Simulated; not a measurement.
# C2Ir2Ba, a composed functional: a self-consistent calculation at fixed positions

Program: an electronic-structure code (development build), plane waves with its own PAW datasets. The cell is a known structure type with other elements put in, then strained and with its atoms displaced. It was generated, and needn't be a real material.

## Input

Lengths are in Å, energies in eV and positions fractional. Keys for the starting density, mixing and convergence are left out.

```yaml
crystal:
  lattice:
    - [0.004384, 3.775286, 0.089505]
    - [3.545842, 0.004384, -0.048288]
    - [1.852036, 1.747254, -5.553486]
  atoms:
    - { symbol: C, position: [0.403533, 0.454346, 0.218629] }
    - { symbol: C, position: [0.670634, 0.69343, 0.646634] }
    - { symbol: Ir, position: [0.807349, 0.266147, 0.486927] }
    - { symbol: Ir, position: [0.212843, 0.71266, 0.572679] }
    - { symbol: Ba, position: [0.980051, 0.112096, 0.011063] }
kpoints:
  mp_grid: { grid: [5, 5, 3], shift: [0.0, 0.5, 0.5] }
magnetization:
  spin_polarized: false
scf:
  occupations: { method: fermi_dirac }
  lower_state_search: "off"
hamiltonian:
  pseudopotentials: { kind: paw }
  xc: { exchange: r2scan, correlation: pbesol }
basis:
  ecutwfc: 500
```

## Result

- Free energy: -30399.2002 eV per cell, -6079.8400 eV per atom (its zero depends on the PAW datasets)
- Energy extrapolated to zero smearing: -30399.1605 eV per cell
- Valence electrons: 52
- k-points at the start of the run: 38
- Spin: not polarised

Electrons near each atom are the smooth valence density's integral over a sphere (radii in Å: C 1.06, Ir 1.40, Ba 1.40). The spheres may overlap, only waves up to 11 Å⁻¹ are summed, and the values aren't ionic charges.

| Atom | Electrons |
|---|---|
| C 1 | 3.42 |
| C 2 | 4.34 |
| Ir 3 | 16.57 |
| Ir 4 | 16.74 |
| Ba 5 | 7.59 |

Long-wave Fourier components of the smooth valence density, as its integral over the cell times exp(-iG·r), in electrons:

| h k l | d, Å | Re | Im |
|---|---|---|---|
| 0 0 1 | 5.568 | -21.6 | 4.02 |
| 1 0 0 | 3.627 | 7.86 | 0.94 |
| 1 0 1 | 3.520 | 0.79 | -0.09 |
| 0 1 1 | 3.405 | -1.92 | -2.58 |
| 0 1 0 | 3.351 | -3.96 | -1.26 |
| 0 0 2 | 2.784 | 14.9 | -9.17 |
| 1 0 -1 | 2.713 | -4.10 | -2.84 |
| 0 1 2 | 2.599 | 10.9 | -2.31 |
| 1 1 1 | 2.587 | -10.7 | 0.51 |
| 1 0 2 | 2.583 | 1.61 | 3.67 |
| 1 -1 0 | 2.579 | -11.2 | 4.91 |
| 0 1 -1 | 2.529 | 10.5 | -1.86 |
| 1 -1 -1 | 2.389 | 14.4 | 2.49 |
| 1 1 0 | 2.359 | 14.9 | -1.07 |

This state isn't known to be the ground state.
